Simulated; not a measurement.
# BaDyCs2F6, PBE: a self-consistent calculation at fixed positions

Program: an electronic-structure code (development build), plane waves with its own PAW datasets. The cell is a known structure type with other elements put in, then strained and with its atoms displaced. It was generated, and needn't be a real material.

## Input

Lengths are in Å, energies in eV and positions fractional. Keys for the starting density, mixing and convergence are left out.

```yaml
crystal:
  lattice:
    - [0.024078, 4.764012, 4.792188]
    - [4.800372, 0.00694, 4.809326]
    - [4.803075, 4.783852, 0.004237]
  atoms:
    - { symbol: Ba, position: [0.50766, 0.505063, 0.49017] }
    - { symbol: Dy, position: [0.003164, 0.005092, 0.99364] }
    - { symbol: Cs, position: [0.245727, 0.254064, 0.258471] }
    - { symbol: Cs, position: [0.74157, 0.749497, 0.759645] }
    - { symbol: F, position: [0.777645, 0.214501, 0.227523] }
    - { symbol: F, position: [0.227202, 0.77051, 0.224054] }
    - { symbol: F, position: [0.218211, 0.768269, 0.772861] }
    - { symbol: F, position: [0.770336, 0.22495, 0.780517] }
    - { symbol: F, position: [0.21796, 0.21821, 0.779301] }
    - { symbol: F, position: [0.774063, 0.776464, 0.232581] }
kpoints:
  mp_grid: { grid: [3, 3, 3], shift: [0.5, 0.5, 0.0] }
magnetization:
  spin_polarized: false
scf:
  occupations: { method: fermi_dirac }
  lower_state_search: "off"
hamiltonian:
  pseudopotentials: { kind: paw }
  xc: pbe
basis:
  ecutwfc: 420
```

## Result

- Free energy: -32758.4128 eV per cell, -3275.8413 eV per atom (its zero depends on the PAW datasets)
- Energy extrapolated to zero smearing: -32757.9802 eV per cell
- Valence electrons: 90
- k-points at the start of the run: 14
- Spin: not polarised

Electrons near each atom are the smooth valence density's integral over a sphere (radii in Å: Ba 1.40, Dy 1.40, Cs 1.40, F 0.96). The spheres may overlap, only waves up to 11 Å⁻¹ are summed, and the values aren't ionic charges.

| Atom | Electrons |
|---|---|
| Ba 1 | 7.38 |
| Dy 2 | 18.40 |
| Cs 3 | 6.68 |
| Cs 4 | 6.68 |
| F 5 | 6.73 |
| F 6 | 6.72 |
| F 7 | 6.71 |
| F 8 | 6.73 |
| F 9 | 6.74 |
| F 10 | 6.71 |

Long-wave Fourier components of the smooth valence density, as its integral over the cell times exp(-iG·r), in electrons:

| h k l | d, Å | Re | Im |
|---|---|---|---|
| 1 1 1 | 5.540 | 17.1 | 0.07 |
| 0 0 1 | 5.534 | 16.3 | 0.13 |
| 0 1 0 | 5.529 | 16.5 | -0.11 |
| 1 0 0 | 5.503 | 16.5 | 0.09 |
| 1 1 0 | 4.799 | 25.0 | -0.99 |
| 0 1 1 | 4.790 | 24.9 | 0.15 |
| 1 0 1 | 4.770 | 24.9 | 0.67 |
| 1 2 1 | 3.397 | 15.2 | -2.43 |
| 1 1 2 | 3.389 | 14.8 | -1.11 |
| 0 1 -1 | 3.388 | 14.9 | -1.31 |
| 1 0 -1 | 3.382 | 14.8 | -1.17 |
| 2 1 1 | 3.378 | 15.0 | -0.19 |
| 1 -1 0 | 3.370 | 14.8 | 1.09 |
| 1 2 0 | 2.896 | 7.08 | -0.76 |

This state isn't known to be the ground state.
